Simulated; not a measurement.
# Mo2Sc4, LDA with spin-orbit coupling: a self-consistent calculation at fixed positions

Program: an electronic-structure code (development build), plane waves with its own PAW datasets. The cell is a known structure type with other elements put in, at an estimated volume. It was generated, and needn't be a real material.

## Input

Lengths are in Å, energies in eV and positions fractional. Keys for the starting density, mixing and convergence are left out.

```yaml
crystal:
  lattice:
    - [0.0, 3.82006341, 3.82006341]
    - [3.82006341, 0.0, 3.82006341]
    - [3.82006341, 3.82006341, 0.0]
  atoms:
    - { symbol: Mo, position: [0.0, 0.0, 0.0], spin: 2, spin_axis: [0.70711, 0.70711, 0.0] }
    - { symbol: Mo, position: [0.25, 0.25, 0.25], spin: 2, spin_axis: [0.70711, 0.70711, 0.0] }
    - { symbol: Sc, position: [0.625, 0.625, 0.625] }
    - { symbol: Sc, position: [0.125, 0.625, 0.625] }
    - { symbol: Sc, position: [0.625, 0.625, 0.125] }
    - { symbol: Sc, position: [0.625, 0.125, 0.625] }
kpoints:
  mp_grid: { grid: [4, 4, 4], shift: [0.0, 0.0, 0.0] }
magnetization:
  noncollinear: true
  spin_orbit: true
scf:
  occupations: { method: fermi_dirac, width: 0.1168 }
hamiltonian:
  pseudopotentials: { kind: paw_fr }
  xc: lda
basis:
  ecutwfc: 420
```

## Result

- Free energy: -18040.1480 eV per cell, -3006.6913 eV per atom (its zero depends on the PAW datasets)
- Energy extrapolated to zero smearing: -18039.9560 eV per cell
- Valence electrons: 72
- k-points at the start of the run: 18
- Spin: spinor wavefunctions, with every site's spin moment under 0.01 μB

Electrons near each atom are the smooth valence density's integral over a sphere (radii in Å: Mo 1.40, Sc 1.40). The spheres may overlap, only waves up to 11 Å⁻¹ are summed, and the values aren't ionic charges.

| Atom | Electrons |
|---|---|
| Mo 1 | 12.34 |
| Mo 2 | 12.34 |
| Sc 3 | 9.97 |
| Sc 4 | 9.97 |
| Sc 5 | 9.97 |
| Sc 6 | 9.97 |

Long-wave Fourier components of the smooth valence density, as its integral over the cell times exp(-iG·r), in electrons:

| h k l | d, Å | Re | Im |
|---|---|---|---|
| 0 1 0 | 4.411 | -1.25 | 1.25 |
| 1 0 0 | 4.411 | -1.25 | 1.25 |
| 0 0 1 | 4.411 | -1.25 | 1.25 |
| 1 1 1 | 4.411 | -1.25 | -1.25 |
| 1 2 1 | 2.701 | 13.6 | 0.00 |
| 1 -1 0 | 2.701 | 13.6 | 0.00 |
| 2 1 1 | 2.701 | 13.6 | 0.00 |
| 0 1 -1 | 2.701 | 13.6 | 0.00 |
| 1 0 -1 | 2.701 | 13.6 | 0.00 |
| 1 1 2 | 2.701 | 13.6 | 0.00 |
| 2 2 1 | 2.304 | 12.3 | -12.3 |
| 0 2 1 | 2.304 | 12.3 | 12.3 |
| 1 2 0 | 2.304 | 12.3 | 12.3 |
| 1 2 2 | 2.304 | 12.3 | -12.3 |

This state isn't known to be the ground state.
